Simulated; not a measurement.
# B4P2Fe9, PBE: a self-consistent calculation at fixed positions

Program: an electronic-structure code (development build), plane waves with its own PAW datasets. The cell is a crystal's, with a point defect. It was generated, and needn't be a real material.

## Input

Lengths are in Å, energies in eV and positions fractional. Keys for the starting density, mixing and convergence are left out.

```yaml
crystal:
  lattice:
    - [0.028936, 5.202555, 0.049727]
    - [5.408825, 0.028936, 0.005972]
    - [2.713253, 2.568884, -4.861104]
  atoms:
    - { symbol: B, position: [0.868054, 0.401697, 0.988025] }
    - { symbol: B, position: [0.383779, 0.120277, 0.012689] }
    - { symbol: B, position: [0.176761, 0.634734, 0.984047] }
    - { symbol: B, position: [0.630841, 0.880943, 0.034046] }
    - { symbol: P, position: [0.231304, 0.241183, 0.53433] }
    - { symbol: P, position: [0.76677, 0.764379, 0.457308] }
    - { symbol: Fe, position: [0.025821, 0.007704, 0.993864] }
    - { symbol: Fe, position: [0.466576, 0.516521, 0.00236] }
    - { symbol: Fe, position: [0.781786, 0.282899, 0.73034] }
    - { symbol: Fe, position: [0.289211, 0.476039, 0.735348] }
    - { symbol: Fe, position: [0.901874, 0.790341, 0.743525] }
    - { symbol: Fe, position: [0.667562, 0.505692, 0.28328] }
    - { symbol: Fe, position: [0.18393, 0.694417, 0.289383] }
    - { symbol: Fe, position: [0.047666, 0.21383, 0.282814] }
    - { symbol: Fe, position: [0.509739, 0.046551, 0.260491] }
kpoints:
  mp_grid: { grid: [4, 4, 4], shift: [0.0, 0.0, 0.0] }
magnetization:
  spin_polarized: false
scf:
  occupations: { method: fermi_dirac }
  lower_state_search: "off"
hamiltonian:
  pseudopotentials: { kind: paw }
  xc: pbe
basis:
  ecutwfc: 420
```

## Result

- Free energy: -42459.9608 eV per cell, -2830.6641 eV per atom (its zero depends on the PAW datasets)
- Energy extrapolated to zero smearing: -42459.6450 eV per cell
- Valence electrons: 166
- k-points at the start of the run: 36
- Spin: not polarised

Electrons near each atom are the smooth valence density's integral over a sphere (radii in Å: B 1.15, P 1.39, Fe 1.40). The spheres may overlap, only waves up to 11 Å⁻¹ are summed, and the values aren't ionic charges.

| Atom | Electrons |
|---|---|
| B 1 | 3.45 |
| B 2 | 3.76 |
| B 3 | 3.80 |
| B 4 | 3.64 |
| P 5 | 5.67 |
| P 6 | 5.59 |
| Fe 7 | 16.96 |
| Fe 8 | 17.44 |
| Fe 9 | 16.67 |
| Fe 10 | 16.81 |
| Fe 11 | 16.72 |
| Fe 12 | 16.73 |
| Fe 13 | 16.89 |
| Fe 14 | 16.76 |
| Fe 15 | 16.98 |

Long-wave Fourier components of the smooth valence density, as its integral over the cell times exp(-iG·r), in electrons:

| h k l | d, Å | Re | Im |
|---|---|---|---|
| 0 0 1 | 4.888 | 16.6 | -13.1 |
| 0 1 0 | 4.737 | -14.7 | -5.09 |
| 0 1 1 | 4.728 | 3.30 | -8.93 |
| 1 0 0 | 4.629 | 8.84 | -1.08 |
| 1 0 1 | 4.556 | -13.2 | 9.30 |
| 1 1 1 | 3.770 | -6.72 | 7.60 |
| 1 -1 0 | 3.729 | 16.1 | 2.60 |
| 1 1 0 | 3.007 | 26.2 | 6.93 |
| 1 -1 -1 | 2.982 | 23.9 | -10.4 |
| 1 1 2 | 2.963 | 15.5 | -6.53 |
| 1 -1 1 | 2.947 | 11.7 | 14.2 |
| 0 1 -1 | 2.794 | 3.67 | 10.3 |
| 0 1 2 | 2.789 | 7.30 | 4.33 |
| 1 0 -1 | 2.786 | 6.05 | -14.8 |

This state isn't known to be the ground state.
